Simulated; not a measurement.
# Nb5Te4, r2SCAN: a self-consistent calculation at fixed positions

Program: an electronic-structure code (development build), plane waves with its own PAW datasets. The cell is strained, with displaced atoms. It was generated, and needn't be a real material.

## Input

Lengths are in Å, energies in eV and positions fractional. Keys for the starting density, mixing and convergence are left out.

```yaml
crystal:
  lattice:
    - [-0.001389, 0.006736, 3.605865]
    - [4.988666, -4.908014, 1.791758]
    - [5.160116, 5.078075, -1.795578]
  atoms:
    - { symbol: Nb, position: [0.987067, 0.984949, 0.000341] }
    - { symbol: Nb, position: [0.349595, 0.950873, 0.695194] }
    - { symbol: Nb, position: [0.313109, 0.312327, 0.929532] }
    - { symbol: Nb, position: [0.622765, 0.087969, 0.304061] }
    - { symbol: Nb, position: [0.691107, 0.682081, 0.066824] }
    - { symbol: Te, position: [0.241624, 0.782976, 0.348779] }
    - { symbol: Te, position: [0.075441, 0.650642, 0.771088] }
    - { symbol: Te, position: [0.738632, 0.215879, 0.652946] }
    - { symbol: Te, position: [0.9441, 0.34808, 0.225264] }
kpoints:
  mp_grid: { grid: [5, 3, 3], shift: [0.5, 0.0, 0.0] }
magnetization:
  spin_polarized: false
scf:
  occupations: { method: fermi_dirac }
  lower_state_search: "off"
hamiltonian:
  pseudopotentials: { kind: paw }
  xc: r2scan
basis:
  ecutwfc: 500
```

## Result

- Free energy: -50799.7910 eV per cell, -5644.4212 eV per atom (its zero depends on the PAW datasets)
- Energy extrapolated to zero smearing: -50799.7038 eV per cell
- Valence electrons: 129
- k-points at the start of the run: 23
- Spin: not polarised

Electrons near each atom are the smooth valence density's integral over a sphere (radii in Å: Nb 1.40, Te 1.40). The spheres may overlap, only waves up to 11 Å⁻¹ are summed, and the values aren't ionic charges.

| Atom | Electrons |
|---|---|
| Nb 1 | 11.57 |
| Nb 2 | 11.67 |
| Nb 3 | 11.53 |
| Nb 4 | 11.63 |
| Nb 5 | 11.57 |
| Te 6 | 14.40 |
| Te 7 | 14.44 |
| Te 8 | 14.55 |
| Te 9 | 14.53 |

Long-wave Fourier components of the smooth valence density, as its integral over the cell times exp(-iG·r), in electrons:

| h k l | d, Å | Re | Im |
|---|---|---|---|
| 0 0 1 | 7.241 | 12.2 | 0.33 |
| 0 1 0 | 7.000 | 12.2 | -1.66 |
| 0 1 1 | 5.072 | -8.89 | 2.28 |
| 0 1 -1 | 4.994 | -8.20 | 0.29 |
| 0 0 2 | 3.620 | -21.8 | -0.22 |
| 0 2 0 | 3.500 | -19.1 | -1.64 |
| 1 0 -1 | 3.398 | 0.22 | 1.83 |
| 1 1 0 | 3.397 | 8.31 | 3.04 |
| 1 0 0 | 3.396 | 10.5 | -1.34 |
| 1 1 -1 | 3.388 | 1.07 | -0.01 |
| 0 1 2 | 3.236 | -5.93 | 2.03 |
| 0 1 -2 | 3.196 | 11.9 | 2.57 |
| 0 2 1 | 3.171 | 15.2 | 4.40 |
| 0 2 -1 | 3.132 | -5.92 | -0.40 |

This state isn't known to be the ground state.
